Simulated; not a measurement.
# Se2Pd2Sr, PBE: a self-consistent calculation at fixed positions

Program: an electronic-structure code (development build), plane waves with its own PAW datasets. The cell is a known structure type with other elements put in, then strained and with its atoms displaced. It was generated, and needn't be a real material.

## Input

Lengths are in Å, energies in eV and positions fractional. Keys for the starting density, mixing and convergence are left out.

```yaml
crystal:
  lattice:
    - [-0.012406, 4.210411, -0.024634]
    - [4.381282, -0.012406, 0.02936]
    - [2.150797, 2.127229, -4.902888]
  atoms:
    - { symbol: Se, position: [0.377899, 0.412352, 0.186888] }
    - { symbol: Se, position: [0.575313, 0.58496, 0.766181] }
    - { symbol: Pd, position: [0.735057, 0.225507, 0.544705] }
    - { symbol: Pd, position: [0.237504, 0.756926, 0.466937] }
    - { symbol: Sr, position: [0.023887, 0.019502, 0.993529] }
kpoints:
  mp_grid: { grid: [5, 5, 4], shift: [0.5, 0.0, 0.5] }
magnetization:
  spin_polarized: false
scf:
  occupations: { method: fermi_dirac }
  lower_state_search: "off"
hamiltonian:
  pseudopotentials: { kind: paw }
  xc: pbe
basis:
  ecutwfc: 420
```

## Result

- Free energy: -28428.9820 eV per cell, -5685.7964 eV per atom (its zero depends on the PAW datasets)
- Energy extrapolated to zero smearing: -28428.9573 eV per cell
- Valence electrons: 78
- k-points at the start of the run: 50
- Spin: not polarised

Electrons near each atom are the smooth valence density's integral over a sphere (radii in Å: Se 1.40, Pd 1.40, Sr 1.40). The spheres may overlap, only waves up to 11 Å⁻¹ are summed, and the values aren't ionic charges.

| Atom | Electrons |
|---|---|
| Se 1 | 15.60 |
| Se 2 | 15.78 |
| Pd 3 | 17.52 |
| Pd 4 | 17.47 |
| Sr 5 | 8.19 |

Long-wave Fourier components of the smooth valence density, as its integral over the cell times exp(-iG·r), in electrons:

| h k l | d, Å | Re | Im |
|---|---|---|---|
| 0 0 1 | 4.905 | -15.7 | 2.36 |
| 0 1 0 | 4.020 | -12.7 | -0.82 |
| 0 1 1 | 3.980 | -7.47 | -3.21 |
| 1 0 1 | 3.885 | -18.7 | -6.50 |
| 1 0 0 | 3.853 | -14.3 | -3.92 |
| 1 -1 0 | 3.044 | 2.76 | 2.15 |
| 1 1 1 | 3.027 | 1.86 | 2.90 |
| 0 1 -1 | 2.638 | 2.45 | -2.11 |
| 1 -1 1 | 2.607 | 29.4 | 1.73 |
| 0 1 2 | 2.604 | 5.39 | 2.98 |
| 1 0 2 | 2.597 | 21.0 | 3.49 |
| 1 1 0 | 2.577 | 31.4 | 3.07 |
| 1 1 2 | 2.575 | 24.2 | 1.31 |
| 1 0 -1 | 2.568 | 15.7 | -0.11 |

This state isn't known to be the ground state.
